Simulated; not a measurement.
# Pt2Cr4S8, r2SCAN: a self-consistent calculation at fixed positions

Program: an electronic-structure code (development build), plane waves with its own PAW datasets. The cell is a known structure type with other elements put in, then strained and with its atoms displaced. It was generated, and needn't be a real material.

## Input

Lengths are in Å, energies in eV and positions fractional. Keys for the starting density, mixing and convergence are left out.

```yaml
crystal:
  lattice:
    - [0.002464, 5.133475, 4.964962]
    - [5.082269, 0.018955, 4.948471]
    - [5.080151, 5.114866, 0.021073]
  atoms:
    - { symbol: Pt, position: [0.99239, 0.005219, 0.98699] }
    - { symbol: Pt, position: [0.246164, 0.271515, 0.23498] }
    - { symbol: Cr, position: [0.619933, 0.638504, 0.602361] }
    - { symbol: Cr, position: [0.129331, 0.645699, 0.596757] }
    - { symbol: Cr, position: [0.623139, 0.643148, 0.133611] }
    - { symbol: Cr, position: [0.603845, 0.145961, 0.615957] }
    - { symbol: S, position: [0.369044, 0.362043, 0.396697] }
    - { symbol: S, position: [0.374307, 0.89858, 0.879495] }
    - { symbol: S, position: [0.404331, 0.3511, 0.860335] }
    - { symbol: S, position: [0.899048, 0.365232, 0.869109] }
    - { symbol: S, position: [0.843838, 0.403077, 0.368701] }
    - { symbol: S, position: [0.872409, 0.855719, 0.832712] }
    - { symbol: S, position: [0.39259, 0.868668, 0.35291] }
    - { symbol: S, position: [0.857184, 0.862173, 0.39947] }
kpoints:
  mp_grid: { grid: [3, 3, 3], shift: [0.0, 0.0, 0.5] }
magnetization:
  spin_polarized: false
scf:
  occupations: { method: fermi_dirac }
  lower_state_search: "off"
hamiltonian:
  pseudopotentials: { kind: paw }
  xc: r2scan
total_charge: -1
basis:
  ecutwfc: 500
```

## Result

- Free energy: -45843.3698 eV per cell, -3274.5264 eV per atom (its zero depends on the PAW datasets)
- Energy extrapolated to zero smearing: -45843.0596 eV per cell
- Valence electrons: 141
- k-points at the start of the run: 14
- Spin: not polarised

Electrons near each atom are the smooth valence density's integral over a sphere (radii in Å: Pt 1.40, Cr 1.40, S 1.32). The spheres may overlap, only waves up to 11 Å⁻¹ are summed, and the values aren't ionic charges.

| Atom | Electrons |
|---|---|
| Pt 1 | 17.35 |
| Pt 2 | 17.36 |
| Cr 3 | 13.27 |
| Cr 4 | 13.36 |
| Cr 5 | 13.40 |
| Cr 6 | 13.50 |
| S 7 | 5.58 |
| S 8 | 5.50 |
| S 9 | 5.59 |
| S 10 | 5.61 |
| S 11 | 5.54 |
| S 12 | 5.51 |
| S 13 | 5.56 |
| S 14 | 5.50 |

Long-wave Fourier components of the smooth valence density, as its integral over the cell times exp(-iG·r), in electrons:

| h k l | d, Å | Re | Im |
|---|---|---|---|
| 1 1 1 | 5.842 | -5.46 | -1.75 |
| 1 0 0 | 5.838 | -4.68 | 2.18 |
| 0 1 0 | 5.813 | -2.08 | 3.07 |
| 0 0 1 | 5.810 | -5.61 | 0.86 |
| 1 0 1 | 5.115 | 2.93 | 0.34 |
| 0 1 1 | 5.080 | 6.06 | 0.96 |
| 1 1 0 | 4.946 | -3.00 | 1.70 |
| 1 1 2 | 3.604 | 25.6 | 4.80 |
| 1 -1 0 | 3.604 | 25.2 | -0.34 |
| 2 1 1 | 3.569 | 24.7 | -1.32 |
| 1 2 1 | 3.545 | 24.3 | -6.95 |
| 0 1 -1 | 3.542 | 23.6 | -8.77 |
| 1 0 -1 | 3.542 | 24.7 | -2.54 |
| 2 1 2 | 3.079 | 26.4 | -22.5 |

This state isn't known to be the ground state.
